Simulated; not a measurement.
# Bi2S2Cl, PBEsol: a self-consistent calculation at fixed positions

Program: an electronic-structure code (development build), plane waves with its own PAW datasets. The cell is a known structure type with other elements put in, then strained and with its atoms displaced. It was generated, and needn't be a real material.

## Input

Lengths are in Å, energies in eV and positions fractional. Keys for the starting density, mixing and convergence are left out.

```yaml
crystal:
  lattice:
    - [4.112146, 0.0498, -0.041528]
    - [-2.012945, 3.54299, 0.089344]
    - [-2.13812, 1.348263, 9.618141]
  atoms:
    - { symbol: Bi, position: [0.331159, 0.603135, 0.183381] }
    - { symbol: Bi, position: [0.594857, 0.428926, 0.785103] }
    - { symbol: S, position: [0.216043, 0.803846, 0.629162] }
    - { symbol: S, position: [0.81075, 0.275511, 0.318297] }
    - { symbol: Cl, position: [0.040969, 0.06743, 0.998453] }
kpoints:
  mp_grid: { grid: [5, 5, 2], shift: [0.5, 0.5, 0.0] }
magnetization:
  spin_polarized: false
scf:
  occupations: { method: gaussian, width: 0.2974 }
  lower_state_search: "off"
hamiltonian:
  pseudopotentials: { kind: paw }
  xc: pbesol
basis:
  ecutwfc: 420
```

## Result

- Free energy: -27315.8281 eV per cell, -5463.1656 eV per atom (its zero depends on the PAW datasets)
- Energy extrapolated to zero smearing: -27315.7742 eV per cell
- Valence electrons: 49
- k-points at the start of the run: 26
- Spin: not polarised

Electrons near each atom are the smooth valence density's integral over a sphere (radii in Å: Bi 1.40, S 1.32, Cl 1.28). The spheres may overlap, only waves up to 11 Å⁻¹ are summed, and the values aren't ionic charges.

| Atom | Electrons |
|---|---|
| Bi 1 | 12.77 |
| Bi 2 | 12.64 |
| S 3 | 5.09 |
| S 4 | 5.26 |
| Cl 5 | 6.19 |

Long-wave Fourier components of the smooth valence density, as its integral over the cell times exp(-iG·r), in electrons:

| h k l | d, Å | Re | Im |
|---|---|---|---|
| 0 0 1 | 9.568 | 9.01 | -0.11 |
| 0 0 2 | 4.784 | -15.3 | -4.48 |
| 1 0 0 | 3.573 | -6.04 | -4.05 |
| 0 1 0 | 3.521 | -11.1 | -0.30 |
| 1 -1 -1 | 3.513 | -9.91 | -3.02 |
| 0 1 1 | 3.492 | 2.22 | -1.17 |
| 1 0 -1 | 3.491 | 6.60 | 1.61 |
| 1 -1 0 | 3.393 | 1.44 | 0.85 |
| 1 0 1 | 3.219 | -7.15 | -5.65 |
| 1 -1 -2 | 3.210 | -4.56 | -1.76 |
| 0 0 3 | 3.189 | -4.37 | -1.26 |
| 0 1 -1 | 3.144 | -4.93 | -0.81 |
| 0 1 2 | 3.083 | 24.1 | 0.51 |
| 1 0 -2 | 3.048 | 22.8 | -2.20 |

This state isn't known to be the ground state.
